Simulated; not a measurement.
# Pr3Tl, a composed functional: a self-consistent calculation at fixed positions

Program: an electronic-structure code (development build), plane waves with its own PAW datasets. The cell matches entry 1537799 of the Crystallography Open Database, at 0.981 times its volume per atom.

## Input

Lengths are in Å, energies in eV and positions fractional. Keys for the starting density, mixing and convergence are left out.

```yaml
crystal:
  lattice:
    - [4.89385121, 0.0, 0.0]
    - [0.0, 4.89385121, 0.0]
    - [0.0, 0.0, 4.89385121]
  atoms:
    - { symbol: Pr, position: [0.0, 0.5, 0.5] }
    - { symbol: Pr, position: [0.5, 0.0, 0.5] }
    - { symbol: Pr, position: [0.5, 0.5, 0.0] }
    - { symbol: Tl, position: [0.0, 0.0, 0.0] }
kpoints:
  mp_grid: { grid: [4, 4, 4], shift: [0.5, 0.5, 0.5] }
magnetization:
  spin_polarized: false
scf:
  occupations: { method: fermi_dirac }
  lower_state_search: "off"
hamiltonian:
  pseudopotentials: { kind: paw }
  xc: { exchange: pbe, correlation: pbe }
basis:
  ecutwfc: 420
```

## Result

- Free energy: -32247.2695 eV per cell, -8061.8174 eV per atom (its zero depends on the PAW datasets)
- Energy extrapolated to zero smearing: -32246.7142 eV per cell
- Valence electrons: 52
- k-points at the start of the run: 4
- Spin: not polarised

Electrons near each atom are the smooth valence density's integral over a sphere (radii in Å: Pr 1.40, Tl 1.40). The spheres may overlap, only waves up to 11 Å⁻¹ are summed, and the values aren't ionic charges.

| Atom | Electrons |
|---|---|
| Pr 1 | 10.52 |
| Pr 2 | 10.52 |
| Pr 3 | 10.52 |
| Tl 4 | 11.40 |

Long-wave Fourier components of the smooth valence density, as its integral over the cell times exp(-iG·r), in electrons:

| h k l | d, Å | Re | Im |
|---|---|---|---|
| 0 0 1 | 4.894 | 0.92 | 0.00 |
| 0 1 0 | 4.894 | 0.92 | 0.00 |
| 1 0 0 | 4.894 | 0.92 | 0.00 |
| 0 1 1 | 3.461 | 1.34 | 0.00 |
| 0 1 -1 | 3.461 | 1.34 | 0.00 |
| 1 0 1 | 3.461 | 1.34 | 0.00 |
| 1 0 -1 | 3.461 | 1.34 | 0.00 |
| 1 1 0 | 3.461 | 1.34 | 0.00 |
| 1 -1 0 | 3.461 | 1.34 | 0.00 |
| 1 1 1 | 2.825 | 21.6 | 0.00 |
| 1 1 -1 | 2.825 | 21.6 | 0.00 |
| 1 -1 1 | 2.825 | 21.6 | 0.00 |
| 1 -1 -1 | 2.825 | 21.6 | 0.00 |
| 0 0 2 | 2.447 | 17.1 | 0.00 |

This state isn't known to be the ground state.
